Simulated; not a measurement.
# Ge4S4, a composed functional: a self-consistent calculation at fixed positions

Program: an electronic-structure code (development build), plane waves with its own PAW datasets. The cell is a known structure type with other elements put in, then strained and with its atoms displaced. It was generated, and needn't be a real material.

## Input

Lengths are in Å, energies in eV and positions fractional. Keys for the starting density, mixing and convergence are left out.

```yaml
crystal:
  lattice:
    - [4.15068, 0.13536, -0.01416]
    - [0.118054, 3.538891, 0.059628]
    - [-0.034882, 0.168426, 10.135542]
  atoms:
    - { symbol: Ge, position: [0.123395, 0.281349, 0.866861] }
    - { symbol: Ge, position: [0.389939, 0.270932, 0.386344] }
    - { symbol: Ge, position: [0.591509, 0.740041, 0.629512] }
    - { symbol: Ge, position: [0.93364, 0.761703, 0.113601] }
    - { symbol: S, position: [0.51563, 0.243398, 0.137584] }
    - { symbol: S, position: [0.965667, 0.241475, 0.645847] }
    - { symbol: S, position: [0.018221, 0.75748, 0.342304] }
    - { symbol: S, position: [0.502479, 0.727779, 0.844466] }
kpoints:
  mp_grid: { grid: [4, 5, 2], shift: [0.0, 0.0, 0.0] }
magnetization:
  spin_polarized: false
scf:
  occupations: { method: fermi_dirac }
  lower_state_search: "off"
hamiltonian:
  pseudopotentials: { kind: paw }
  xc: { exchange: rpbe, correlation: lyp }
basis:
  ecutwfc: 420
```

## Result

- Free energy: -20829.3934 eV per cell, -2603.6742 eV per atom (its zero depends on the PAW datasets)
- Energy extrapolated to zero smearing: -20829.3916 eV per cell
- Valence electrons: 80
- k-points at the start of the run: 22
- Spin: not polarised

Electrons near each atom are the smooth valence density's integral over a sphere (radii in Å: Ge 1.40, S 1.32). The spheres may overlap, only waves up to 11 Å⁻¹ are summed, and the values aren't ionic charges.

| Atom | Electrons |
|---|---|
| Ge 1 | 12.94 |
| Ge 2 | 12.80 |
| Ge 3 | 13.10 |
| Ge 4 | 12.81 |
| S 5 | 5.40 |
| S 6 | 5.54 |
| S 7 | 5.50 |
| S 8 | 5.56 |

Long-wave Fourier components of the smooth valence density, as its integral over the cell times exp(-iG·r), in electrons:

| h k l | d, Å | Re | Im |
|---|---|---|---|
| 0 0 1 | 10.131 | 0.08 | 2.24 |
| 0 0 2 | 5.066 | -3.68 | -0.57 |
| 1 0 0 | 4.144 | 0.07 | -3.49 |
| 1 0 -1 | 3.847 | 17.8 | 1.73 |
| 1 0 1 | 3.824 | 15.7 | -2.89 |
| 0 1 0 | 3.532 | -3.27 | 0.22 |
| 0 0 3 | 3.377 | -0.17 | -4.85 |
| 0 1 1 | 3.370 | 0.51 | -0.54 |
| 0 1 -1 | 3.300 | 0.09 | 3.45 |
| 1 0 -2 | 3.221 | -24.2 | 1.00 |
| 1 0 2 | 3.194 | 23.3 | -1.06 |
| 0 1 2 | 2.944 | 28.0 | -4.13 |
| 0 1 -2 | 2.852 | -27.5 | 3.11 |
| 1 1 0 | 2.780 | -18.6 | 3.21 |

This state isn't known to be the ground state.
